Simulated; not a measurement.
# PbAu2, PBE: a self-consistent calculation at fixed positions

Program: an electronic-structure code (development build), plane waves with its own PAW datasets. The cell is a known structure type with other elements put in, at an estimated volume. It was generated, and needn't be a real material.

## Input

Lengths are in Å, energies in eV and positions fractional. Keys for the starting density, mixing and convergence are left out.

```yaml
crystal:
  lattice:
    - [0.0, 3.266586, 3.266586]
    - [3.266586, 0.0, 3.266586]
    - [3.266586, 3.266586, 0.0]
  atoms:
    - { symbol: Pb, position: [0.0, 0.0, 0.0] }
    - { symbol: Au, position: [0.25, 0.25, 0.25] }
    - { symbol: Au, position: [0.75, 0.75, 0.75] }
kpoints:
  mp_grid: { grid: [5, 5, 5], shift: [0.0, 0.0, 0.0] }
magnetization:
  spin_polarized: false
scf:
  occupations: { method: fermi_dirac, width: 0.0464 }
  lower_state_search: "off"
hamiltonian:
  pseudopotentials: { kind: paw }
  xc: pbe
basis:
  ecutwfc: 420
```

## Result

- Free energy: -38204.4071 eV per cell, -12734.8024 eV per atom (its zero depends on the PAW datasets)
- Energy extrapolated to zero smearing: -38204.4012 eV per cell
- Valence electrons: 52
- k-points at the start of the run: 10
- Spin: not polarised

Electrons near each atom are the smooth valence density's integral over a sphere (radii in Å: Pb 1.40, Au 1.40). The spheres may overlap, only waves up to 11 Å⁻¹ are summed, and the values aren't ionic charges.

| Atom | Electrons |
|---|---|
| Pb 1 | 12.16 |
| Au 2 | 17.81 |
| Au 3 | 17.81 |

Long-wave Fourier components of the smooth valence density, as its integral over the cell times exp(-iG·r), in electrons:

| h k l | d, Å | Re | Im |
|---|---|---|---|
| 0 0 1 | 3.772 | 9.09 | 0.00 |
| 0 1 0 | 3.772 | 9.09 | 0.00 |
| 1 0 0 | 3.772 | 9.09 | 0.00 |
| 1 1 1 | 3.772 | 9.09 | 0.00 |
| 0 1 1 | 3.267 | -17.0 | 0.00 |
| 1 0 1 | 3.267 | -17.0 | 0.00 |
| 1 1 0 | 3.267 | -17.0 | 0.00 |
| 0 1 -1 | 2.310 | 23.0 | 0.00 |
| 1 0 -1 | 2.310 | 23.0 | 0.00 |
| 1 1 2 | 2.310 | 23.0 | 0.00 |
| 1 2 1 | 2.310 | 23.0 | 0.00 |
| 1 -1 0 | 2.310 | 23.0 | 0.00 |
| 2 1 1 | 2.310 | 23.0 | 0.00 |
| 0 1 2 | 1.970 | 4.11 | 0.00 |

This state isn't known to be the ground state.
